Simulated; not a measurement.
# Ru2Ce2Si2, r2SCAN: a self-consistent calculation at fixed positions

Program: an electronic-structure code (development build), plane waves with its own PAW datasets. The cell matches entry 1536468 of the Crystallography Open Database, at 1.026 times its volume per atom.

## Input

Lengths are in Å, energies in eV and positions fractional. Keys for the starting density, mixing and convergence are left out.

```yaml
crystal:
  lattice:
    - [4.23290136, 0.0, 0.0]
    - [0.0, 4.23290136, 0.0]
    - [0.0, 0.0, 6.95297165]
  atoms:
    - { symbol: Ru, position: [0.75, 0.25, 0.0] }
    - { symbol: Ru, position: [0.25, 0.75, 0.0] }
    - { symbol: Ce, position: [0.25, 0.25, 0.676] }
    - { symbol: Ce, position: [0.75, 0.75, 0.324] }
    - { symbol: Si, position: [0.25, 0.25, 0.173] }
    - { symbol: Si, position: [0.75, 0.75, 0.827] }
kpoints:
  mp_grid: { grid: [4, 4, 3], shift: [0.0, 0.0, 0.5] }
magnetization:
  spin_polarized: true
scf:
  occupations: { method: gaussian, width: 0.1384 }
hamiltonian:
  pseudopotentials: { kind: paw }
  xc: r2scan
basis:
  ecutwfc: 500
```

## Result

- Free energy: -26243.9469 eV per cell, -4373.9912 eV per atom (its zero depends on the PAW datasets)
- Energy extrapolated to zero smearing: -26243.9213 eV per cell
- Valence electrons: 64
- k-points at the start of the run: 12
- Spin: collinear
- Total spin moment of the cell: about 2.5 μB

Electrons near each atom are the smooth valence density's integral over a sphere (radii in Å: Ru 1.40, Ce 1.40, Si 1.40). The spheres may overlap, only waves up to 11 Å⁻¹ are summed, and the values aren't ionic charges. The spin moments are the program's own, from other spheres that don't overlap.

| Atom | Electrons | Spin moment, μB |
|---|---|---|
| Ru 1 | 15.44 | -0.06 |
| Ru 2 | 15.44 | -0.06 |
| Ce 3 | 9.34 | 1.00 |
| Ce 4 | 9.34 | 1.00 |
| Si 5 | 3.76 | -0.01 |
| Si 6 | 3.76 | -0.01 |

Long-wave Fourier components of the smooth valence density, as its integral over the cell times exp(-iG·r), in electrons:

| h k l | d, Å | Re | Im |
|---|---|---|---|
| 0 0 1 | 6.953 | 23.3 | 0.00 |
| 0 1 1 | 3.616 | 7.72 | 0.00 |
| 0 1 -1 | 3.616 | -7.72 | 0.00 |
| 1 0 1 | 3.616 | 7.72 | 0.00 |
| 1 0 -1 | 3.616 | -7.72 | 0.00 |
| 0 0 2 | 3.477 | 13.0 | 0.00 |
| 1 1 0 | 2.993 | 8.12 | 0.00 |
| 1 -1 0 | 2.993 | -8.12 | 0.00 |
| 1 1 1 | 2.749 | 20.5 | 0.00 |
| 1 1 -1 | 2.749 | 20.5 | 0.00 |
| 1 -1 1 | 2.749 | -20.5 | 0.00 |
| 1 -1 -1 | 2.749 | -20.5 | 0.00 |
| 0 1 2 | 2.687 | -7.03 | 0.00 |
| 0 1 -2 | 2.687 | 7.03 | 0.00 |

This state isn't known to be the ground state. An open f shell has many self-consistent states, and a run often ends in a higher one.
